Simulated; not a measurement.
# SrLi2, a composed functional: a self-consistent calculation at fixed positions

Program: an electronic-structure code (development build), plane waves with its own PAW datasets. The cell is a known structure type with other elements put in, then strained and with its atoms displaced. It was generated, and needn't be a real material.

## Input

Lengths are in Å, energies in eV and positions fractional. Keys for the starting density, mixing and convergence are left out.

```yaml
crystal:
  lattice:
    - [0.016825, 3.257741, 3.266286]
    - [3.317001, -0.023028, 3.30614]
    - [3.305029, 3.285622, -0.011056]
  atoms:
    - { symbol: Sr, position: [0.020454, 0.97509, 0.939504] }
    - { symbol: Li, position: [0.276731, 0.227911, 0.231515] }
    - { symbol: Li, position: [0.752278, 0.618787, 0.837658] }
kpoints:
  mp_grid: { grid: [3, 3, 3], shift: [0, 0, 0] }
magnetization:
  spin_polarized: false
scf:
  occupations: { method: fermi_dirac }
hamiltonian:
  pseudopotentials: { kind: paw }
  xc: { preset: r2scan0, exx: 0.339 }
basis:
  ecutwfc: 500
```

## Result

The hybrid ran on the mesh above. Its free energy and density were then corrected to a 5×5×5 mesh, by adding the change that an r2SCAN run showed between the two meshes.

- Free energy: -3961.8888 eV per cell, -1320.6296 eV per atom (its zero depends on the PAW datasets)
- Valence electrons: 16
- k-points at the start of the run: 14
- Spin: not polarised

Electrons near each atom are the smooth valence density's integral over a sphere (radii in Å: Sr 1.40, Li 1.40). The spheres may overlap, only waves up to 11 Å⁻¹ are summed, and the values aren't ionic charges.

| Atom | Electrons |
|---|---|
| Sr 1 | 8.10 |
| Li 2 | 2.71 |
| Li 3 | 2.72 |

Long-wave Fourier components of the smooth valence density, as its integral over the cell times exp(-iG·r), in electrons:

| h k l | d, Å | Re | Im |
|---|---|---|---|
| 0 1 0 | 3.831 | 4.36 | 0.23 |
| 0 0 1 | 3.812 | 6.60 | 1.83 |
| 1 1 1 | 3.795 | 5.52 | 2.31 |
| 1 0 0 | 3.769 | 5.24 | -0.68 |
| 0 1 1 | 3.303 | 0.74 | 1.57 |
| 1 1 0 | 3.291 | 1.87 | -1.11 |
| 1 0 1 | 3.283 | 1.54 | 2.22 |
| 0 1 -1 | 2.343 | 5.08 | 0.80 |
| 1 2 1 | 2.341 | 5.06 | 3.50 |
| 1 1 2 | 2.330 | 5.33 | 2.22 |
| 1 -1 0 | 2.326 | 5.65 | -2.52 |
| 1 0 -1 | 2.321 | 5.70 | -1.25 |
| 2 1 1 | 2.307 | 6.13 | 1.15 |
| 1 2 0 | 1.998 | 3.63 | 1.98 |

This state isn't known to be the ground state.
